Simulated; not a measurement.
# Pr2O2I2, PBE: a self-consistent calculation at fixed positions

Program: an electronic-structure code (development build), plane waves with its own PAW datasets. The cell is strained, with displaced atoms. It was generated, and needn't be a real material.

## Input

Lengths are in Å, energies in eV and positions fractional. Keys for the starting density, mixing and convergence are left out.

```yaml
crystal:
  lattice:
    - [4.270171, -0.058909, -0.018214]
    - [-0.058909, 4.085152, -0.013647]
    - [-0.04084, -0.030601, 9.278439]
  atoms:
    - { symbol: Pr, position: [0.977175, 0.54125, 0.147955] }
    - { symbol: Pr, position: [0.523951, 0.973839, 0.849261] }
    - { symbol: O, position: [0.012624, 0.001683, 0.016739] }
    - { symbol: O, position: [0.46852, 0.509528, 0.991927] }
    - { symbol: I, position: [0.008934, 0.503067, 0.658207] }
    - { symbol: I, position: [0.491651, 0.965857, 0.320992] }
kpoints:
  mp_grid: { grid: [4, 5, 2], shift: [0.5, 0.5, 0.5] }
magnetization:
  spin_polarized: false
scf:
  occupations: { method: fermi_dirac }
  lower_state_search: "off"
hamiltonian:
  pseudopotentials: { kind: paw }
  xc: pbe
basis:
  ecutwfc: 420
```

## Result

- Free energy: -30038.4303 eV per cell, -5006.4051 eV per atom (its zero depends on the PAW datasets)
- Energy extrapolated to zero smearing: -30037.9255 eV per cell
- Valence electrons: 72
- k-points at the start of the run: 20
- Spin: not polarised

Electrons near each atom are the smooth valence density's integral over a sphere (radii in Å: Pr 1.40, O 0.95, I 1.40). The spheres may overlap, only waves up to 11 Å⁻¹ are summed, and the values aren't ionic charges.

| Atom | Electrons |
|---|---|
| Pr 1 | 10.37 |
| Pr 2 | 10.32 |
| O 3 | 5.60 |
| O 4 | 5.58 |
| I 5 | 15.12 |
| I 6 | 15.16 |

Long-wave Fourier components of the smooth valence density, as its integral over the cell times exp(-iG·r), in electrons:

| h k l | d, Å | Re | Im |
|---|---|---|---|
| 0 0 1 | 9.278 | 9.91 | -1.23 |
| 0 0 2 | 4.639 | -8.22 | -2.52 |
| 1 0 0 | 4.269 | 0.08 | -0.47 |
| 0 1 0 | 4.084 | -0.13 | 6.54 |
| 1 0 -1 | 3.891 | -1.17 | -8.00 |
| 1 0 1 | 3.865 | -1.26 | 9.05 |
| 0 1 -1 | 3.747 | -1.19 | 10.9 |
| 0 1 1 | 3.728 | 4.07 | -9.17 |
| 1 0 -2 | 3.155 | 2.65 | 29.5 |
| 1 0 2 | 3.127 | 2.40 | -31.6 |
| 0 0 3 | 3.093 | 18.1 | 3.01 |
| 0 1 -2 | 3.076 | -1.39 | -28.7 |
| 0 1 2 | 3.055 | -3.46 | 24.5 |
| 1 -1 0 | 2.994 | -21.6 | 2.40 |

This state isn't known to be the ground state.
